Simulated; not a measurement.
# Ru3Na3Pb3, a composed functional: a self-consistent calculation at fixed positions

Program: an electronic-structure code (development build), plane waves with its own PAW datasets. The cell is a known structure type with other elements put in, at an estimated volume. It was generated, and needn't be a real material.

## Input

Lengths are in Å, energies in eV and positions fractional. Keys for the starting density, mixing and convergence are left out.

```yaml
crystal:
  lattice:
    - [7.748026, 0.0, 0.0]
    - [-3.874013, 6.709988, 0.0]
    - [0.0, 0.0, 3.835001]
  atoms:
    - { symbol: Ru, position: [0.3333, 0.6667, 0.0] }
    - { symbol: Ru, position: [0.6667, 0.3333, 0.0] }
    - { symbol: Na, position: [0.605, 0.0, 0.5] }
    - { symbol: Na, position: [0.395, 0.395, 0.5] }
    - { symbol: Na, position: [0.0, 0.605, 0.5] }
    - { symbol: Pb, position: [0.26, 0.0, 0.0] }
    - { symbol: Pb, position: [0.74, 0.74, 0.0] }
    - { symbol: Pb, position: [0.0, 0.26, 0.0] }
    - { symbol: Ru, position: [0.0, 0.0, 0.5] }
kpoints:
  mp_grid: { grid: [3, 3, 5], shift: [0.0, 0.0, 0.5] }
magnetization:
  spin_polarized: false
scf:
  occupations: { method: fermi_dirac }
  lower_state_search: "off"
hamiltonian:
  pseudopotentials: { kind: paw }
  xc:
    exchange: { pbe: { weight: 1.0, kappa: 0.951, mu: 0.1552 } }
    correlation: pbesol
basis:
  ecutwfc: 420
```

## Result

- Free energy: -57403.1505 eV per cell, -6378.1278 eV per atom (its zero depends on the PAW datasets)
- Energy extrapolated to zero smearing: -57403.0004 eV per cell
- Valence electrons: 117
- k-points at the start of the run: 12
- Spin: not polarised

Electrons near each atom are the smooth valence density's integral over a sphere (radii in Å: Ru 1.40, Na 1.40, Pb 1.40). The spheres may overlap, only waves up to 11 Å⁻¹ are summed, and the values aren't ionic charges.

| Atom | Electrons |
|---|---|
| Ru 1 | 14.82 |
| Ru 2 | 14.82 |
| Na 3 | 8.40 |
| Na 4 | 8.40 |
| Na 5 | 8.40 |
| Pb 6 | 12.12 |
| Pb 7 | 12.12 |
| Pb 8 | 12.12 |
| Ru 9 | 15.16 |

Long-wave Fourier components of the smooth valence density, as its integral over the cell times exp(-iG·r), in electrons:

| h k l | d, Å | Re | Im |
|---|---|---|---|
| 0 1 0 | 6.710 | 5.75 | 0.00 |
| 1 0 0 | 6.710 | 5.75 | 0.00 |
| 1 -1 0 | 6.710 | 5.73 | 0.00 |
| 1 1 0 | 3.874 | 15.0 | -3.83 |
| 1 -2 0 | 3.874 | 15.0 | -3.83 |
| 2 -1 0 | 3.874 | 15.0 | 3.83 |
| 0 0 1 | 3.835 | 17.4 | 0.00 |
| 0 2 0 | 3.355 | 2.19 | 0.00 |
| 2 0 0 | 3.355 | 2.19 | 0.00 |
| 2 -2 0 | 3.355 | 2.21 | 0.00 |
| 0 1 1 | 3.330 | -9.89 | 0.00 |
| 0 1 -1 | 3.330 | -9.89 | 0.00 |
| 1 0 1 | 3.330 | -9.89 | 0.00 |
| 1 0 -1 | 3.330 | -9.89 | 0.00 |

This state isn't known to be the ground state.
